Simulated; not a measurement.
# PbGe4O9I, a composed functional: a self-consistent calculation at fixed positions

Program: an electronic-structure code (development build), plane waves with its own PAW datasets. The cell is a crystal's, with a point defect. It was generated, and needn't be a real material.

## Input

Lengths are in Å, energies in eV and positions fractional. Keys for the starting density, mixing and convergence are left out.

```yaml
crystal:
  lattice:
    - [3.966875, 6.191226, 0.007109]
    - [3.954804, -6.183498, -0.012457]
    - [5.81281, -0.001515, -4.548815]
  atoms:
    - { symbol: Pb, position: [0.009879, 0.001915, 0.989512] }
    - { symbol: Ge, position: [0.29989, 0.674361, 0.021725] }
    - { symbol: O, position: [0.847177, 0.69784, 0.534418] }
    - { symbol: O, position: [0.287841, 0.139793, 0.487444] }
    - { symbol: Ge, position: [0.610919, 0.195591, 0.315122] }
    - { symbol: Ge, position: [0.784654, 0.377671, 0.697365] }
    - { symbol: O, position: [0.769579, 0.261769, 0.983717] }
    - { symbol: Ge, position: [0.990137, 0.011797, 0.493722] }
    - { symbol: O, position: [0.150174, 0.31385, 0.146338] }
    - { symbol: O, position: [0.700715, 0.858756, 0.857361] }
    - { symbol: O, position: [0.441096, 0.075244, 0.839825] }
    - { symbol: O, position: [0.910468, 0.536446, 0.172217] }
    - { symbol: O, position: [0.496443, 0.849637, 0.651727] }
    - { symbol: O, position: [0.142504, 0.511535, 0.358173] }
    - { symbol: I, position: [0.341889, 0.613226, 0.588406] }
kpoints:
  mp_grid: { grid: [4, 4, 4], shift: [0.5, 0.0, 0.5] }
magnetization:
  spin_polarized: false
scf:
  occupations: { method: fermi_dirac, width: 0.014 }
  lower_state_search: "off"
hamiltonian:
  pseudopotentials: { kind: paw }
  xc:
    exchange: { pbe: { weight: 1.0, kappa: 0.719, mu: 0.1577 } }
    correlation: pbe
basis:
  ecutwfc: 420
```

## Result

- Free energy: -41362.4279 eV per cell, -2757.4952 eV per atom (its zero depends on the PAW datasets)
- Energy extrapolated to zero smearing: -41362.4248 eV per cell
- Valence electrons: 141
- k-points at the start of the run: 32
- Spin: not polarised

Electrons near each atom are the smooth valence density's integral over a sphere (radii in Å: Pb 1.40, Ge 1.40, O 0.95, I 1.40). The spheres may overlap, only waves up to 11 Å⁻¹ are summed, and the values aren't ionic charges.

| Atom | Electrons |
|---|---|
| Pb 1 | 11.78 |
| Ge 2 | 14.39 |
| O 3 | 5.65 |
| O 4 | 5.60 |
| Ge 5 | 13.47 |
| Ge 6 | 13.60 |
| O 7 | 5.66 |
| Ge 8 | 13.66 |
| O 9 | 5.68 |
| O 10 | 5.59 |
| O 11 | 5.61 |
| O 12 | 5.62 |
| O 13 | 5.73 |
| O 14 | 5.73 |
| I 15 | 15.19 |

Long-wave Fourier components of the smooth valence density, as its integral over the cell times exp(-iG·r), in electrons:

| h k l | d, Å | Re | Im |
|---|---|---|---|
| 1 0 1 | 6.216 | -2.56 | -10.8 |
| 0 1 1 | 6.214 | -9.88 | 3.46 |
| 1 -1 0 | 6.187 | -15.6 | 12.4 |
| 0 0 1 | 4.545 | -8.91 | 6.94 |
| 1 0 0 | 4.544 | 6.09 | -1.43 |
| 0 1 0 | 4.532 | 1.86 | -2.55 |
| 1 -1 -1 | 3.668 | -4.04 | 3.84 |
| 1 1 1 | 3.667 | 20.2 | 3.42 |
| 1 -1 1 | 3.657 | -12.1 | 5.70 |
| 1 1 2 | 3.594 | 11.3 | -8.00 |
| 2 -1 1 | 3.578 | -0.03 | 3.45 |
| 1 -2 -1 | 3.577 | -4.99 | -4.33 |
| 0 1 2 | 3.163 | 27.5 | 40.1 |
| 1 0 2 | 3.160 | 8.78 | -24.9 |

This state isn't known to be the ground state.
